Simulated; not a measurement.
# Ag3LiEu, a composed functional +U: a self-consistent calculation at fixed positions

Program: an electronic-structure code (development build), plane waves with its own PAW datasets. The cell is a known structure type with other elements put in, at an estimated volume. It was generated, and needn't be a real material.

## Input

Lengths are in Å, energies in eV and positions fractional. Keys for the starting density, mixing and convergence are left out.

```yaml
crystal:
  lattice:
    - [4.412945, 0.0, 0.0]
    - [0.0, 4.412945, 0.0]
    - [0.0, 0.0, 4.412945]
  symmetry: { detect: false, time_reversal: true }
  atoms:
    - { symbol: Ag, position: [0.5, 0.0, 0.0] }
    - { symbol: Ag, position: [0.0, 0.5, 0.0] }
    - { symbol: Ag, position: [0.0, 0.0, 0.5] }
    - { symbol: Li, position: [0.0, 0.0, 0.0] }
    - { symbol: Eu, position: [0.5, 0.5, 0.5] }
kpoints:
  mp_grid: { grid: [4, 4, 4], shift: [0.5, 0.5, 0.5] }
magnetization:
  spin_polarized: false
scf:
  occupations: { method: fermi_dirac }
hamiltonian:
  pseudopotentials: { kind: paw }
  xc: { exchange: { slater: 0.19, b88: 0.81 }, correlation: lyp }
  hubbard:
    projectors: all-electron-ortho-atomic
    sites: [{ species: Eu, l: f, u_eff: 6.03 }]
basis:
  ecutwfc: 420
```

## Result

- Free energy: -31626.4908 eV per cell, -6325.2982 eV per atom (its zero depends on the PAW datasets)
- Energy extrapolated to zero smearing: -31626.4243 eV per cell
- Valence electrons: 77
- k-points at the start of the run: 32
- Spin: not polarised

Electrons near each atom are the smooth valence density's integral over a sphere (radii in Å: Ag 1.40, Li 1.40, Eu 1.40). The spheres may overlap, only waves up to 11 Å⁻¹ are summed, and the values aren't ionic charges.

| Atom | Electrons |
|---|---|
| Ag 1 | 18.25 |
| Ag 2 | 18.25 |
| Ag 3 | 18.25 |
| Li 4 | 4.62 |
| Eu 5 | 14.64 |

Eigenvalues of the Hubbard occupation matrices (for one spin):

- Eu 5 4f: 0.01 0.02 0.02 0.02 1.00 1.00 1.00

Long-wave Fourier components of the smooth valence density, as its integral over the cell times exp(-iG·r), in electrons:

| h k l | d, Å | Re | Im |
|---|---|---|---|
| 0 0 1 | 4.413 | 5.43 | 0.00 |
| 0 1 0 | 4.413 | 5.43 | 0.00 |
| 1 0 0 | 4.413 | 5.43 | 0.00 |
| 0 1 1 | 3.120 | -1.23 | 0.00 |
| 0 1 -1 | 3.120 | -1.23 | 0.00 |
| 1 0 1 | 3.120 | -1.23 | 0.00 |
| 1 0 -1 | 3.120 | -1.23 | 0.00 |
| 1 1 0 | 3.120 | -1.23 | 0.00 |
| 1 -1 0 | 3.120 | -1.23 | 0.00 |
| 1 1 1 | 2.548 | -39.3 | 0.00 |
| 1 1 -1 | 2.548 | -39.3 | 0.00 |
| 1 -1 1 | 2.548 | -39.3 | 0.00 |
| 1 -1 -1 | 2.548 | -39.3 | 0.00 |
| 0 0 2 | 2.207 | 36.6 | 0.00 |

This state isn't known to be the ground state.
